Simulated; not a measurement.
# Ge3Ca2Be4Sn, PBE: a self-consistent calculation at fixed positions

Program: an electronic-structure code (development build), plane waves with its own PAW datasets. The cell is a crystal's, with a point defect. It was generated, and needn't be a real material.

## Input

Lengths are in Å, energies in eV and positions fractional. Keys for the starting density, mixing and convergence are left out.

```yaml
crystal:
  lattice:
    - [3.93335, -0.007779, -0.059833]
    - [-0.007779, 4.121966, -0.008862]
    - [-0.147648, -0.021868, 9.689315]
  atoms:
    - { symbol: Ge, position: [0.271189, 0.243194, 0.377347] }
    - { symbol: Ge, position: [0.725474, 0.750665, 0.63842] }
    - { symbol: Ca, position: [0.260835, 0.265536, 0.742403] }
    - { symbol: Ca, position: [0.763861, 0.760924, 0.263107] }
    - { symbol: Be, position: [0.270955, 0.264027, 0.113164] }
    - { symbol: Be, position: [0.763932, 0.740115, 0.894577] }
    - { symbol: Sn, position: [0.717265, 0.226408, 0.011025] }
    - { symbol: Ge, position: [0.274555, 0.746315, 0.992974] }
    - { symbol: Be, position: [0.742949, 0.261783, 0.502277] }
    - { symbol: Be, position: [0.228536, 0.73944, 0.497247] }
kpoints:
  mp_grid: { grid: [5, 5, 2], shift: [0.5, 0.0, 0.0] }
magnetization:
  spin_polarized: false
scf:
  occupations: { method: fermi_dirac }
  lower_state_search: "off"
hamiltonian:
  pseudopotentials: { kind: paw }
  xc: pbe
basis:
  ecutwfc: 420
```

## Result

- Free energy: -22913.8228 eV per cell, -2291.3823 eV per atom (its zero depends on the PAW datasets)
- Energy extrapolated to zero smearing: -22913.7924 eV per cell
- Valence electrons: 84
- k-points at the start of the run: 26
- Spin: not polarised

Electrons near each atom are the smooth valence density's integral over a sphere (radii in Å: Ge 1.40, Ca 1.40, Be 1.31, Sn 1.40). The spheres may overlap, only waves up to 11 Å⁻¹ are summed, and the values aren't ionic charges.

| Atom | Electrons |
|---|---|
| Ge 1 | 13.20 |
| Ge 2 | 13.12 |
| Ca 3 | 8.55 |
| Ca 4 | 8.56 |
| Be 5 | 2.44 |
| Be 6 | 2.36 |
| Sn 7 | 12.82 |
| Ge 8 | 13.34 |
| Be 9 | 1.96 |
| Be 10 | 1.91 |

Long-wave Fourier components of the smooth valence density, as its integral over the cell times exp(-iG·r), in electrons:

| h k l | d, Å | Re | Im |
|---|---|---|---|
| 0 0 1 | 9.686 | 6.19 | 0.54 |
| 0 0 2 | 4.843 | 8.92 | 0.19 |
| 0 1 0 | 4.122 | 1.25 | 1.16 |
| 1 0 0 | 3.932 | -6.77 | -1.23 |
| 0 1 -1 | 3.799 | 5.94 | 3.38 |
| 0 1 1 | 3.787 | -4.30 | 0.36 |
| 1 0 -1 | 3.683 | 1.08 | 0.39 |
| 1 0 1 | 3.605 | -4.34 | -1.81 |
| 0 0 3 | 3.229 | 34.3 | -2.88 |
| 0 1 -2 | 3.146 | -13.8 | -0.62 |
| 0 1 2 | 3.132 | 15.9 | 0.06 |
| 1 0 -2 | 3.099 | -21.7 | -3.96 |
| 1 0 2 | 3.008 | 15.4 | -2.83 |
| 1 -1 0 | 2.851 | 12.2 | 0.89 |

This state isn't known to be the ground state.
